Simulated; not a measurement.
# TbCl2B2, PBE: a self-consistent calculation at fixed positions

Program: an electronic-structure code (development build), plane waves with its own PAW datasets. The cell is a known structure type with other elements put in, then strained and with its atoms displaced. It was generated, and needn't be a real material.

## Input

Lengths are in Å, energies in eV and positions fractional. Keys for the starting density, mixing and convergence are left out.

```yaml
crystal:
  lattice:
    - [-0.039232, 4.145902, -0.039239]
    - [4.115436, -0.039232, 0.109778]
    - [1.891386, 2.105777, -5.311091]
  atoms:
    - { symbol: Tb, position: [0.963169, 0.959601, 0.957936] }
    - { symbol: Cl, position: [0.777905, 0.182657, 0.481601] }
    - { symbol: Cl, position: [0.159519, 0.764186, 0.520101] }
    - { symbol: B, position: [0.388183, 0.307231, 0.248044] }
    - { symbol: B, position: [0.649338, 0.635911, 0.726071] }
kpoints:
  mp_grid: { grid: [5, 5, 4], shift: [0.5, 0.5, 0.5] }
magnetization:
  spin_polarized: false
scf:
  occupations: { method: fermi_dirac }
  lower_state_search: "off"
hamiltonian:
  pseudopotentials: { kind: paw }
  xc: pbe
basis:
  ecutwfc: 420
```

## Result

- Free energy: -12404.0743 eV per cell, -2480.8149 eV per atom (its zero depends on the PAW datasets)
- Energy extrapolated to zero smearing: -12403.6293 eV per cell
- Valence electrons: 39
- k-points at the start of the run: 50
- Spin: not polarised

Electrons near each atom are the smooth valence density's integral over a sphere (radii in Å: Tb 1.40, Cl 1.28, B 1.15). The spheres may overlap, only waves up to 11 Å⁻¹ are summed, and the values aren't ionic charges.

| Atom | Electrons |
|---|---|
| Tb 1 | 16.78 |
| Cl 2 | 6.30 |
| Cl 3 | 6.39 |
| B 4 | 2.19 |
| B 5 | 2.41 |

Long-wave Fourier components of the smooth valence density, as its integral over the cell times exp(-iG·r), in electrons:

| h k l | d, Å | Re | Im |
|---|---|---|---|
| 0 0 1 | 5.340 | 3.90 | 4.19 |
| 0 1 0 | 3.907 | 13.7 | 3.54 |
| 1 0 1 | 3.888 | 7.28 | 6.22 |
| 1 0 0 | 3.840 | 13.9 | 4.07 |
| 0 1 1 | 3.769 | 5.66 | 5.45 |
| 1 -1 0 | 2.946 | 8.34 | -1.08 |
| 1 1 1 | 2.892 | 4.38 | 5.74 |
| 0 1 -1 | 2.766 | 12.2 | -0.04 |
| 1 0 2 | 2.726 | 10.1 | 7.74 |
| 1 0 -1 | 2.676 | 9.38 | -1.16 |
| 0 0 2 | 2.670 | 12.9 | 5.03 |
| 1 -1 1 | 2.638 | 14.7 | 2.81 |
| 0 1 2 | 2.622 | 11.1 | 8.07 |
| 1 1 0 | 2.570 | 13.8 | 6.72 |

This state isn't known to be the ground state.
